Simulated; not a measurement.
# Pr4N2Cl6, r2SCAN: a self-consistent calculation at fixed positions

Program: an electronic-structure code (development build), plane waves with its own PAW datasets. The cell is a known structure type with other elements put in, at an estimated volume. It was generated, and needn't be a real material.

## Input

Lengths are in Å, energies in eV and positions fractional. Keys for the starting density, mixing and convergence are left out.

```yaml
crystal:
  lattice:
    - [0.0, 0.0, 6.129549]
    - [6.789916, -3.43951, 3.064774]
    - [6.789916, 3.43951, -3.064774]
  atoms:
    - { symbol: Pr, position: [0.17747, 0.91642, 0.27136] }
    - { symbol: Pr, position: [0.82253, 0.08358, 0.72864] }
    - { symbol: Pr, position: [0.32253, 0.27136, 0.91642] }
    - { symbol: Pr, position: [0.67747, 0.72864, 0.08358] }
    - { symbol: "N", position: [0.25, 0.0, 0.0] }
    - { symbol: "N", position: [0.75, 0.0, 0.0] }
    - { symbol: Cl, position: [0.75, 0.5, 0.5] }
    - { symbol: Cl, position: [0.25, 0.5, 0.5] }
    - { symbol: Cl, position: [0.3163, 0.9842, 0.6168] }
    - { symbol: Cl, position: [0.6837, 0.0158, 0.3832] }
    - { symbol: Cl, position: [0.1837, 0.6168, 0.9842] }
    - { symbol: Cl, position: [0.8163, 0.3832, 0.0158] }
kpoints:
  mp_grid: { grid: [4, 3, 3], shift: [0.0, 0.0, 0.0] }
magnetization:
  spin_polarized: false
scf:
  occupations: { method: fermi_dirac }
  lower_state_search: standard
hamiltonian:
  pseudopotentials: { kind: paw }
  xc: r2scan
basis:
  ecutwfc: 500
```

## Result

- Free energy: -35089.1247 eV per cell, -2924.0937 eV per atom (its zero depends on the PAW datasets)
- Energy extrapolated to zero smearing: -35088.4085 eV per cell
- Valence electrons: 104
- k-points at the start of the run: 14
- Spin: not polarised

Electrons near each atom are the smooth valence density's integral over a sphere (radii in Å: Pr 1.40, N 1.02, Cl 1.28). The spheres may overlap, only waves up to 11 Å⁻¹ are summed, and the values aren't ionic charges.

| Atom | Electrons |
|---|---|
| Pr 1 | 10.41 |
| Pr 2 | 10.41 |
| Pr 3 | 10.41 |
| Pr 4 | 10.41 |
| N 5 | 4.91 |
| N 6 | 4.91 |
| Cl 7 | 6.29 |
| Cl 8 | 6.29 |
| Cl 9 | 6.25 |
| Cl 10 | 6.25 |
| Cl 11 | 6.25 |
| Cl 12 | 6.25 |

Long-wave Fourier components of the smooth valence density, as its integral over the cell times exp(-iG·r), in electrons:

| h k l | d, Å | Re | Im |
|---|---|---|---|
| 0 1 1 | 6.790 | 18.2 | 0.00 |
| 0 0 1 | 6.137 | 15.5 | 0.00 |
| 0 1 0 | 6.137 | 15.5 | 0.00 |
| 1 0 -2 | 3.795 | -14.3 | 0.00 |
| 1 1 1 | 3.795 | -14.3 | 0.00 |
| 1 2 0 | 3.795 | 14.3 | 0.00 |
| 1 -1 -1 | 3.795 | 14.3 | 0.00 |
| 0 1 2 | 3.781 | -9.35 | 0.00 |
| 0 2 1 | 3.781 | -9.35 | 0.00 |
| 0 1 -1 | 3.439 | -11.1 | 0.00 |
| 0 2 2 | 3.395 | 2.63 | 0.00 |
| 0 0 2 | 3.068 | 17.1 | 0.00 |
| 0 2 0 | 3.068 | 17.1 | 0.00 |
| 2 1 -1 | 3.065 | 23.2 | 0.00 |

This state isn't known to be the ground state.
